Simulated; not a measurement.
# Cu2Se2Fe2O2, PBE +U: a self-consistent calculation at fixed positions

Program: an electronic-structure code (development build), plane waves with its own PAW datasets. The cell is a known structure type with other elements put in, then strained and with its atoms displaced. It was generated, and needn't be a real material.

## Input

Lengths are in Å, energies in eV and positions fractional. Keys for the starting density, mixing and convergence are left out.

```yaml
crystal:
  lattice:
    - [3.844475, -0.015143, -0.003274]
    - [-0.015143, 3.882712, -0.029067]
    - [-0.007405, -0.065749, 8.627495]
  atoms:
    - { symbol: Cu, position: [0.723946, 0.222245, 0.483354], spin: 1.0 }
    - { symbol: Cu, position: [0.19873, 0.733589, 0.496392], spin: -1.0 }
    - { symbol: Se, position: [0.241704, 0.263863, 0.339381] }
    - { symbol: Se, position: [0.756367, 0.783102, 0.652657] }
    - { symbol: Fe, position: [0.281885, 0.759401, 0.004188], spin: 4.0 }
    - { symbol: Fe, position: [0.721596, 0.251809, 0.005074], spin: -4.0 }
    - { symbol: O, position: [0.254617, 0.226516, 0.921538] }
    - { symbol: O, position: [0.764767, 0.766387, 0.07766] }
kpoints:
  mp_grid: { grid: [5, 5, 2], shift: [0.5, 0.5, 0.0] }
magnetization:
  spin_polarized: true
scf:
  occupations: { method: methfessel_paxton, width: 0.0186 }
hamiltonian:
  pseudopotentials: { kind: paw }
  xc: pbe
  hubbard:
    projectors: all-electron-ortho-atomic
    sites:
      - { species: Cu, l: d, u_eff: 3.66 }
      - { species: Fe, l: d, u_eff: 2.99 }
      - { species: O, l: p, u_eff: 2.03 }
basis:
  ecutwfc: 420
```

## Result

- Free energy: -34277.1971 eV per cell, -4284.6496 eV per atom (its zero depends on the PAW datasets)
- Energy extrapolated to zero smearing: -34277.1972 eV per cell
- Valence electrons: 114
- k-points at the start of the run: 26
- Spin: collinear
- Total spin moment of the cell: about -0.2 μB

Electrons near each atom are the smooth valence density's integral over a sphere (radii in Å: Cu 1.40, Se 1.40, Fe 1.40, O 0.95). The spheres may overlap, only waves up to 11 Å⁻¹ are summed, and the values aren't ionic charges. The spin moments are the program's own, from other spheres that don't overlap.

| Atom | Electrons | Spin moment, μB |
|---|---|---|
| Cu 1 | 18.97 | -0.03 |
| Cu 2 | 19.00 | -0.02 |
| Se 3 | 15.21 | -0.03 |
| Se 4 | 15.17 | -0.04 |
| Fe 5 | 15.61 | 3.24 |
| Fe 6 | 15.55 | -3.26 |
| O 7 | 5.70 | -0.02 |
| O 8 | 5.73 | -0.01 |

Long-wave Fourier components of the smooth valence density, as its integral over the cell times exp(-iG·r), in electrons:

| h k l | d, Å | Re | Im |
|---|---|---|---|
| 0 0 1 | 8.627 | -12.7 | -3.59 |
| 0 0 2 | 4.313 | 54.5 | 2.17 |
| 0 1 0 | 3.882 | 4.53 | -0.06 |
| 1 0 0 | 3.844 | -0.88 | 0.62 |
| 0 1 -1 | 3.561 | 16.0 | -3.32 |
| 0 1 1 | 3.520 | -16.5 | 2.13 |
| 1 0 -1 | 3.514 | 6.39 | -0.84 |
| 1 0 1 | 3.509 | -21.1 | -1.12 |
| 0 1 -2 | 2.908 | -27.0 | 3.85 |
| 0 0 3 | 2.876 | 15.5 | -5.73 |
| 1 0 -2 | 2.873 | -26.6 | 1.68 |
| 1 0 2 | 2.867 | 22.3 | 0.89 |
| 0 1 2 | 2.864 | 30.3 | -0.79 |
| 1 -1 0 | 2.743 | -20.1 | -0.98 |

This state isn't known to be the ground state.
